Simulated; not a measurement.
# S6Sn4, r2SCAN: a self-consistent calculation at fixed positions

Program: an electronic-structure code (development build), plane waves with its own PAW datasets. The cell is a known structure type with other elements put in, then strained and with its atoms displaced. It was generated, and needn't be a real material.

## Input

Lengths are in Å, energies in eV and positions fractional. Keys for the starting density, mixing and convergence are left out.

```yaml
crystal:
  lattice:
    - [0.037761, 6.918531, 0.023949]
    - [6.021568, -3.426498, 0.001789]
    - [3.896026, -0.001089, -6.432121]
  atoms:
    - { symbol: S, position: [0.763381, 0.355835, 0.966927] }
    - { symbol: S, position: [0.597955, 0.349861, 0.50508] }
    - { symbol: S, position: [0.107401, 0.050358, 0.96456] }
    - { symbol: S, position: [0.920735, 0.992555, 0.513889] }
    - { symbol: S, position: [0.418303, 0.667147, 0.991671] }
    - { symbol: S, position: [0.242893, 0.653313, 0.515467] }
    - { symbol: Sn, position: [0.449232, 0.093618, 0.855498] }
    - { symbol: Sn, position: [0.595515, 0.069859, 0.378902] }
    - { symbol: Sn, position: [0.140727, 0.427448, 0.864982] }
    - { symbol: Sn, position: [0.306875, 0.43799, 0.367663] }
kpoints:
  mp_grid: { grid: [3, 4, 3], shift: [0.5, 0.0, 0.5] }
magnetization:
  spin_polarized: false
scf:
  occupations: { method: gaussian, width: 0.2226 }
  lower_state_search: "off"
hamiltonian:
  pseudopotentials: { kind: paw }
  xc: r2scan
basis:
  ecutwfc: 500
```

## Result

- Free energy: -29588.5023 eV per cell, -2958.8502 eV per atom (its zero depends on the PAW datasets)
- Energy extrapolated to zero smearing: -29588.4312 eV per cell
- Valence electrons: 92
- k-points at the start of the run: 19
- Spin: not polarised

Electrons near each atom are the smooth valence density's integral over a sphere (radii in Å: S 1.32, Sn 1.40). The spheres may overlap, only waves up to 11 Å⁻¹ are summed, and the values aren't ionic charges.

| Atom | Electrons |
|---|---|
| S 1 | 5.36 |
| S 2 | 5.52 |
| S 3 | 5.49 |
| S 4 | 5.17 |
| S 5 | 5.45 |
| S 6 | 5.62 |
| Sn 7 | 12.47 |
| Sn 8 | 12.28 |
| Sn 9 | 12.60 |
| Sn 10 | 12.34 |

Long-wave Fourier components of the smooth valence density, as the integral over the cell of the density times exp(-iG·r), in electrons:

| h k l | d, Å | Re | Im |
|---|---|---|---|
| 0 0 1 | 6.441 | -1.77 | 4.82 |
| 1 0 0 | 5.785 | -16.6 | -17.1 |
| 0 1 1 | 5.727 | 1.36 | -1.28 |
| 1 -1 0 | 5.717 | -12.3 | 12.8 |
| 0 1 0 | 5.173 | -2.22 | -20.9 |
| 1 0 1 | 5.077 | 12.5 | 0.88 |
| 1 -1 -1 | 5.070 | -9.27 | 0.75 |
| 1 0 -1 | 3.803 | 0.92 | -11.4 |
| 1 -1 1 | 3.766 | 2.97 | -8.22 |
| 0 1 2 | 3.731 | 17.5 | 1.03 |
| 1 1 1 | 3.496 | -0.75 | -27.4 |
| 1 -2 -1 | 3.463 | 1.39 | -26.5 |
| 2 -1 0 | 3.459 | 29.4 | 0.99 |
| 0 1 -1 | 3.289 | -3.07 | -1.86 |

This state isn't known to be the ground state.
